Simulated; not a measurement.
# Au6Y6In6, r2SCAN: a self-consistent calculation at fixed positions

Program: an electronic-structure code (development build), plane waves with its own PAW datasets. The cell is a slab in vacuum. It was generated, and needn't be a real material.

## Input

Lengths are in Å, energies in eV and positions fractional. Keys for the starting density, mixing and convergence are left out.

```yaml
crystal:
  lattice:
    - [4.013261, 0.0, 0.0]
    - [0.258934, -7.68414, 0.0]
    - [0.0, 0.0, 24.30465]
  atoms:
    - { symbol: Au, position: [0.972253, 0.239424, 0.229961] }
    - { symbol: Au, position: [0.957521, 0.753634, 0.501327] }
    - { symbol: Au, position: [0.006555, 0.232714, 0.044955] }
    - { symbol: Au, position: [0.970976, 0.744641, 0.317868] }
    - { symbol: "Y", position: [0.471098, 0.949134, 0.247688] }
    - { symbol: "Y", position: [0.473103, 0.449316, 0.531132] }
    - { symbol: "Y", position: [0.487568, 0.333546, 0.140217] }
    - { symbol: "Y", position: [0.473965, 0.820754, 0.416106] }
    - { symbol: "Y", position: [0.492291, 0.952314, 0.025268] }
    - { symbol: "Y", position: [0.486885, 0.45791, 0.297294] }
    - { symbol: Au, position: [0.492767, 0.751761, 0.134499] }
    - { symbol: Au, position: [0.47887, 0.245847, 0.40953] }
    - { symbol: In, position: [0.01243, 0.622386, 0.072111] }
    - { symbol: In, position: [0.980668, 0.122276, 0.340969] }
    - { symbol: In, position: [0.992971, 0.006284, 0.142459] }
    - { symbol: In, position: [0.977783, 0.481613, 0.408022] }
    - { symbol: In, position: [0.999047, 0.628591, 0.205299] }
    - { symbol: In, position: [0.991451, 0.122902, 0.481047] }
kpoints:
  mp_grid: { grid: [5, 3, 1], shift: [0.5, 0.5, 0.0] }
magnetization:
  spin_polarized: false
scf:
  occupations: { method: fermi_dirac }
  lower_state_search: "off"
hamiltonian:
  pseudopotentials: { kind: paw }
  xc: r2scan
basis:
  ecutwfc: 500
```

## Result

- Free energy: -135819.6660 eV per cell, -7545.5370 eV per atom (its zero depends on the PAW datasets)
- Energy extrapolated to zero smearing: -135819.4372 eV per cell
- Valence electrons: 258
- k-points at the start of the run: 8
- Spin: not polarised

Electrons near each atom are the smooth valence density's integral over a sphere (radii in Å: Au 1.40, Y 1.40, In 1.40). The spheres may overlap, only waves up to 11 Å⁻¹ are summed, and the values aren't ionic charges.

| Atom | Electrons |
|---|---|
| Au 1 | 18.01 |
| Au 2 | 17.85 |
| Au 3 | 17.83 |
| Au 4 | 17.96 |
| Y 5 | 8.81 |
| Y 6 | 8.64 |
| Y 7 | 8.78 |
| Y 8 | 8.76 |
| Y 9 | 8.71 |
| Y 10 | 8.80 |
| Au 11 | 18.09 |
| Au 12 | 18.06 |
| In 13 | 11.51 |
| In 14 | 11.56 |
| In 15 | 11.60 |
| In 16 | 11.57 |
| In 17 | 11.58 |
| In 18 | 11.46 |

Long-wave Fourier components of the smooth valence density, as its integral over the cell times exp(-iG·r), in electrons:

| h k l | d, Å | Re | Im |
|---|---|---|---|
| 0 0 1 | 24.305 | -22.3 | -147 |
| 0 0 2 | 12.152 | 19.6 | -8.24 |
| 0 0 3 | 8.102 | -23.0 | -43.2 |
| 0 1 0 | 7.684 | 3.16 | -0.71 |
| 0 1 1 | 7.327 | 9.16 | -3.24 |
| 0 1 -1 | 7.327 | 9.85 | 2.08 |
| 0 1 2 | 6.495 | 15.6 | -3.62 |
| 0 1 -2 | 6.495 | -11.3 | -3.67 |
| 0 0 4 | 6.076 | 9.28 | -6.95 |
| 0 1 3 | 5.575 | -3.00 | -19.6 |
| 0 1 -3 | 5.575 | 10.0 | -13.4 |
| 0 0 5 | 4.861 | -11.7 | -12.1 |
| 0 1 4 | 4.766 | 17.7 | -2.07 |
| 0 1 -4 | 4.766 | -4.58 | -11.0 |

This state isn't known to be the ground state.
